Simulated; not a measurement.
# Bi4O10Ge2, PBE: a self-consistent calculation at fixed positions

Program: an electronic-structure code (development build), plane waves with its own PAW datasets. The cell matches entry 1526265 of the Crystallography Open Database, at 1.042 times its volume per atom.

## Input

Lengths are in Å, energies in eV and positions fractional. Keys for the starting density, mixing and convergence are left out.

```yaml
crystal:
  lattice:
    - [0.0, 5.568813, 0.0]
    - [7.941616, -2.784406, 0.0]
    - [0.0, 0.0, -5.450198]
  atoms:
    - { symbol: Bi, position: [0.38585, 0.33554, 0.75] }
    - { symbol: Bi, position: [0.61415, 0.66446, 0.25] }
    - { symbol: Bi, position: [0.05031, 0.66446, 0.75] }
    - { symbol: Bi, position: [0.94969, 0.33554, 0.25] }
    - { symbol: O, position: [0.579, 0.0, 0.471] }
    - { symbol: O, position: [0.421, 0.0, 0.971] }
    - { symbol: O, position: [0.2638, 0.1916, 0.334] }
    - { symbol: O, position: [0.7362, 0.8084, 0.834] }
    - { symbol: O, position: [0.0722, 0.8084, 0.334] }
    - { symbol: O, position: [0.9278, 0.1916, 0.834] }
    - { symbol: Ge, position: [0.6862, 0.0, 0.7874] }
    - { symbol: Ge, position: [0.3138, 0.0, 0.2874] }
    - { symbol: O, position: [0.735, 0.506, 0.525] }
    - { symbol: O, position: [0.265, 0.494, 0.025] }
    - { symbol: O, position: [0.229, 0.494, 0.525] }
    - { symbol: O, position: [0.771, 0.506, 0.025] }
kpoints:
  mp_grid: { grid: [4, 3, 4], shift: [0.5, 0.0, 0.0] }
magnetization:
  spin_polarized: false
scf:
  occupations: { method: fermi_dirac }
  lower_state_search: "off"
hamiltonian:
  pseudopotentials: { kind: paw }
  xc: pbe
basis:
  ecutwfc: 420
```

## Result

- Free energy: -63848.1329 eV per cell, -3990.5083 eV per atom (its zero depends on the PAW datasets)
- Energy extrapolated to zero smearing: -63848.1329 eV per cell
- Valence electrons: 148
- k-points at the start of the run: 18
- Spin: not polarised

Electrons near each atom are the smooth valence density's integral over a sphere (radii in Å: Bi 1.40, O 0.95, Ge 1.40). The spheres may overlap, only waves up to 11 Å⁻¹ are summed, and the values aren't ionic charges.

| Atom | Electrons |
|---|---|
| Bi 1 | 12.63 |
| Bi 2 | 12.63 |
| Bi 3 | 12.63 |
| Bi 4 | 12.63 |
| O 5 | 5.78 |
| O 6 | 5.78 |
| O 7 | 5.70 |
| O 8 | 5.70 |
| O 9 | 5.70 |
| O 10 | 5.70 |
| Ge 11 | 14.76 |
| Ge 12 | 14.76 |
| O 13 | 5.66 |
| O 14 | 5.66 |
| O 15 | 5.66 |
| O 16 | 5.66 |

Long-wave Fourier components of the smooth valence density, as its integral over the cell times exp(-iG·r), in electrons:

| h k l | d, Å | Re | Im |
|---|---|---|---|
| 0 1 0 | 7.942 | -4.63 | 0.00 |
| 1 -1 0 | 5.255 | -4.97 | 0.00 |
| 1 0 0 | 5.255 | -4.97 | 0.00 |
| 0 2 0 | 3.971 | 18.0 | 0.00 |
| 1 1 0 | 3.837 | -28.3 | 0.00 |
| 1 -2 0 | 3.837 | -28.3 | 0.00 |
| 1 0 1 | 3.783 | -12.1 | 7.05 |
| 1 0 -1 | 3.783 | 12.1 | 7.05 |
| 1 -1 1 | 3.783 | -12.1 | 7.05 |
| 1 -1 -1 | 3.783 | 12.1 | 7.05 |
| 1 1 1 | 3.138 | -45.3 | -1.88 |
| 1 1 -1 | 3.138 | 45.3 | -1.88 |
| 1 -2 1 | 3.138 | -45.3 | -1.88 |
| 1 -2 -1 | 3.138 | 45.3 | -1.88 |

This state isn't known to be the ground state.
